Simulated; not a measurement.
# Os2Zn4, RPBE with spin-orbit coupling: a self-consistent calculation at fixed positions

Program: an electronic-structure code (development build), plane waves with its own PAW datasets. The cell is a known structure type with other elements put in, at an estimated volume. It was generated, and needn't be a real material.

## Input

Lengths are in Å, energies in eV and positions fractional. Keys for the starting density, mixing and convergence are left out.

```yaml
crystal:
  lattice:
    - [-2.019735, 3.238587, 3.367705]
    - [4.039471, 0.0, 0.0]
    - [2.019735, 3.238587, -3.367705]
  atoms:
    - { symbol: Os, position: [0.782, 0.532, 0.718], spin: 2, spin_axis: [0.3968, 0.63625, -0.66162] }
    - { symbol: Os, position: [0.218, 0.468, 0.282], spin: 2, spin_axis: [0.3968, 0.63625, -0.66162] }
    - { symbol: Zn, position: [0.22, 0.166, 0.888] }
    - { symbol: Zn, position: [0.612, 0.166, 0.28] }
    - { symbol: Zn, position: [0.78, 0.834, 0.112] }
    - { symbol: Zn, position: [0.388, 0.834, 0.72] }
kpoints:
  mp_grid: { grid: [4, 5, 4], shift: [0.5, 0.0, 0.5] }
magnetization:
  noncollinear: true
  spin_orbit: true
scf:
  occupations: { method: fermi_dirac }
hamiltonian:
  pseudopotentials: { kind: paw_fr }
  xc: rpbe
basis:
  ecutwfc: 420
```

## Result

- Free energy: -36148.7973 eV per cell, -6024.7995 eV per atom (its zero depends on the PAW datasets)
- Energy extrapolated to zero smearing: -36148.7187 eV per cell
- Valence electrons: 80
- k-points at the start of the run: 40
- Spin: spinor wavefunctions, with every site's spin moment under 0.01 μB

Electrons near each atom are the smooth valence density's integral over a sphere (radii in Å: Os 1.40, Zn 1.40). The spheres may overlap, only waves up to 11 Å⁻¹ are summed, and the values aren't ionic charges.

| Atom | Electrons |
|---|---|
| Os 1 | 14.54 |
| Os 2 | 14.54 |
| Zn 3 | 11.67 |
| Zn 4 | 11.67 |
| Zn 5 | 11.67 |
| Zn 6 | 11.67 |

Long-wave Fourier components of the smooth valence density, as its integral over the cell times exp(-iG·r), in electrons:

| h k l | d, Å | Re | Im |
|---|---|---|---|
| 0 0 1 | 4.669 | 6.69 | 0.00 |
| 1 0 0 | 4.669 | -6.69 | 0.00 |
| 0 1 0 | 3.464 | -2.00 | 0.00 |
| 1 -1 -1 | 3.464 | -2.00 | 0.00 |
| 1 0 -1 | 3.368 | 0.99 | 0.00 |
| 1 0 1 | 3.239 | 7.73 | 0.00 |
| 0 1 -1 | 2.402 | 13.8 | 0.00 |
| 1 1 0 | 2.402 | -13.8 | 0.00 |
| 1 -1 -2 | 2.402 | 13.8 | 0.00 |
| 2 -1 -1 | 2.402 | -13.8 | 0.00 |
| 1 -1 1 | 2.366 | 24.5 | 0.00 |
| 1 1 1 | 2.366 | 24.5 | 0.00 |
| 2 -1 0 | 2.366 | 24.5 | 0.00 |
| 0 1 2 | 2.366 | 24.5 | 0.00 |

This state isn't known to be the ground state.
